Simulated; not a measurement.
# Ho2Li2Se4, PBE +U: a self-consistent calculation at fixed positions

Program: an electronic-structure code (development build), plane waves with its own PAW datasets. The cell is a known structure type with other elements put in, at an estimated volume. It was generated, and needn't be a real material.

## Input

Lengths are in Å, energies in eV and positions fractional. Keys for the starting density, mixing and convergence are left out.

```yaml
crystal:
  lattice:
    - [1.97945875, 3.42852666, 0.0]
    - [5.93837626, -3.42852666, 0.0]
    - [-1.97945875, 1.14284256, 6.61985134]
  atoms:
    - { symbol: Ho, position: [0.0, 0.5, 0.5] }
    - { symbol: Ho, position: [0.5, 0.0, 0.5] }
    - { symbol: Li, position: [0.0, 0.0, 0.0] }
    - { symbol: Li, position: [0.5, 0.5, 0.0] }
    - { symbol: Se, position: [0.0, 0.2426, 0.7278] }
    - { symbol: Se, position: [0.5, 0.7426, 0.7278] }
    - { symbol: Se, position: [0.0, 0.7574, 0.2722] }
    - { symbol: Se, position: [0.5, 0.2574, 0.2722] }
kpoints:
  mp_grid: { grid: [5, 3, 3], shift: [0.5, 0.0, 0.5] }
magnetization:
  spin_polarized: true
scf:
  occupations: { method: fermi_dirac, width: 0.0117 }
hamiltonian:
  pseudopotentials: { kind: paw }
  xc: pbe
  hubbard:
    projectors: all-electron-ortho-atomic
    sites: [{ species: Ho, l: f, u_eff: 7.2 }]
basis:
  ecutwfc: 420
```

## Result

- Free energy: -44935.8228 eV per cell, -5616.9779 eV per atom (its zero depends on the PAW datasets)
- Energy extrapolated to zero smearing: -44935.8228 eV per cell
- Valence electrons: 112
- k-points at the start of the run: 23 (the crystal's symmetry wasn't imposed)
- Spin: collinear
- Total spin moment of the cell: about 0.0 μB

Electrons near each atom are the smooth valence density's integral over a sphere (radii in Å: Ho 1.40, Li 1.40, Se 1.40). The spheres may overlap, only waves up to 11 Å⁻¹ are summed, and the values aren't ionic charges. The spin moments are the program's own, from other spheres that don't overlap.

| Atom | Electrons | Spin moment, μB |
|---|---|---|
| Ho 1 | 18.90 | -3.99 |
| Ho 2 | 18.90 | 3.99 |
| Li 3 | 2.37 | 0.00 |
| Li 4 | 2.37 | 0.00 |
| Se 5 | 15.22 | -0.01 |
| Se 6 | 15.22 | 0.01 |
| Se 7 | 15.22 | -0.01 |
| Se 8 | 15.22 | 0.01 |

Long-wave Fourier components of the smooth valence density, as its integral over the cell times exp(-iG·r), in electrons:

| h k l | d, Å | Re | Im |
|---|---|---|---|
| 0 0 1 | 6.620 | -40.4 | 0.00 |
| 1 -1 0 | 3.378 | -22.8 | 0.00 |
| 0 2 -1 | 3.378 | -22.8 | 0.00 |
| 1 1 0 | 3.378 | -22.8 | 0.00 |
| 0 0 2 | 3.310 | -12.4 | 0.00 |
| 1 -1 1 | 3.241 | -13.9 | 0.00 |
| 0 2 0 | 3.241 | -13.9 | 0.00 |
| 1 1 -1 | 3.241 | -13.9 | 0.00 |
| 1 -1 -1 | 2.821 | 70.3 | 0.00 |
| 0 2 -2 | 2.821 | 70.3 | 0.00 |
| 1 1 1 | 2.821 | 70.3 | 0.00 |
| 1 -1 2 | 2.595 | -11.5 | 0.00 |
| 0 2 1 | 2.595 | -11.5 | 0.00 |
| 1 1 -2 | 2.595 | -11.5 | 0.00 |

This state isn't known to be the ground state. An open f shell has many self-consistent states, and a run often ends in a higher one.
